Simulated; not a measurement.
# Tl2S4Ni2, PBE with spin-orbit coupling: a self-consistent calculation at fixed positions

Program: an electronic-structure code (development build), plane waves with its own PAW datasets. The cell is a known structure type with other elements put in, at an estimated volume. It was generated, and needn't be a real material.

## Input

Lengths are in Å, energies in eV and positions fractional. Keys for the starting density, mixing and convergence are left out.

```yaml
crystal:
  lattice:
    - [0.0, 0.0, 5.98274476]
    - [3.84550961, -3.84550961, 2.99137238]
    - [3.84550961, 3.84550961, -2.99137238]
  atoms:
    - { symbol: Tl, position: [0.25, 0.0, 0.0] }
    - { symbol: Tl, position: [0.75, 0.0, 0.0] }
    - { symbol: S, position: [0.6667, 0.5, 0.8334] }
    - { symbol: S, position: [0.1667, 0.1666, 0.5] }
    - { symbol: S, position: [0.3333, 0.5, 0.1666] }
    - { symbol: S, position: [0.8333, 0.8334, 0.5] }
    - { symbol: Ni, position: [0.75, 0.5, 0.5], spin: 2, spin_axis: [0.46869, -0.79204, -0.39115] }
    - { symbol: Ni, position: [0.25, 0.5, 0.5], spin: 2, spin_axis: [0.83462, -0.48168, 0.26721] }
kpoints:
  mp_grid: { grid: [4, 4, 4], shift: [0.0, 0.0, 0.0] }
magnetization:
  noncollinear: true
  spin_orbit: true
scf:
  occupations: { method: gaussian, width: 0.0316 }
hamiltonian:
  pseudopotentials: { kind: paw_fr }
  xc: pbe
total_charge: 2
basis:
  ecutwfc: 420
```

## Result

- Free energy: -38262.3053 eV per cell, -4782.7882 eV per atom (its zero depends on the PAW datasets)
- Energy extrapolated to zero smearing: -38262.3024 eV per cell
- Valence electrons: 84
- k-points at the start of the run: 64
- Spin: spinor wavefunctions
- Total spin moment of the cell: about (0.0, -0.1, 0.2) μB

Electrons near each atom are the smooth valence density's integral over a sphere (radii in Å: Tl 1.40, S 1.32, Ni 1.38). The spheres may overlap, only waves up to 11 Å⁻¹ are summed, and the values aren't ionic charges. The spin moments are the program's own, under a smooth weight round each atom that overlaps its neighbours', so an atom can show some of a neighbour's spin and they needn't add up to the total.

| Atom | Electrons | Spin moment (x, y, z), μB |
|---|---|---|
| Tl 1 | 11.06 | 0.00, 0.00, 0.00 |
| Tl 2 | 11.06 | 0.00, 0.00, 0.00 |
| S 3 | 4.97 | 0.01, 0.00, 0.02 |
| S 4 | 4.97 | 0.01, -0.01, 0.02 |
| S 5 | 4.97 | 0.00, -0.01, 0.02 |
| S 6 | 4.97 | 0.00, 0.00, 0.02 |
| Ni 7 | 17.30 | -0.09, 0.20, -0.58 |
| Ni 8 | 17.30 | 0.11, -0.24, 0.67 |

Long-wave Fourier components of the smooth valence density, as its integral over the cell times exp(-iG·r), in electrons:

| h k l | d, Å | Re | Im |
|---|---|---|---|
| 0 0 1 | 5.438 | -16.3 | 0.00 |
| 0 1 0 | 5.438 | -16.3 | 0.00 |
| 0 1 1 | 3.845 | 39.8 | 0.00 |
| 0 1 -1 | 3.845 | 39.8 | 0.00 |
| 2 1 -1 | 2.991 | -30.6 | 0.00 |
| 1 0 1 | 2.982 | -7.51 | 0.00 |
| 1 0 -2 | 2.982 | 7.51 | 0.00 |
| 1 1 1 | 2.982 | 7.51 | 0.00 |
| 1 1 -2 | 2.982 | -7.51 | 0.00 |
| 1 2 0 | 2.982 | -7.51 | 0.00 |
| 1 2 -1 | 2.982 | 7.51 | 0.00 |
| 1 -1 0 | 2.982 | 7.51 | 0.00 |
| 1 -1 -1 | 2.982 | -7.51 | 0.00 |
| 0 0 2 | 2.719 | 39.8 | 0.00 |

This state isn't known to be the ground state.
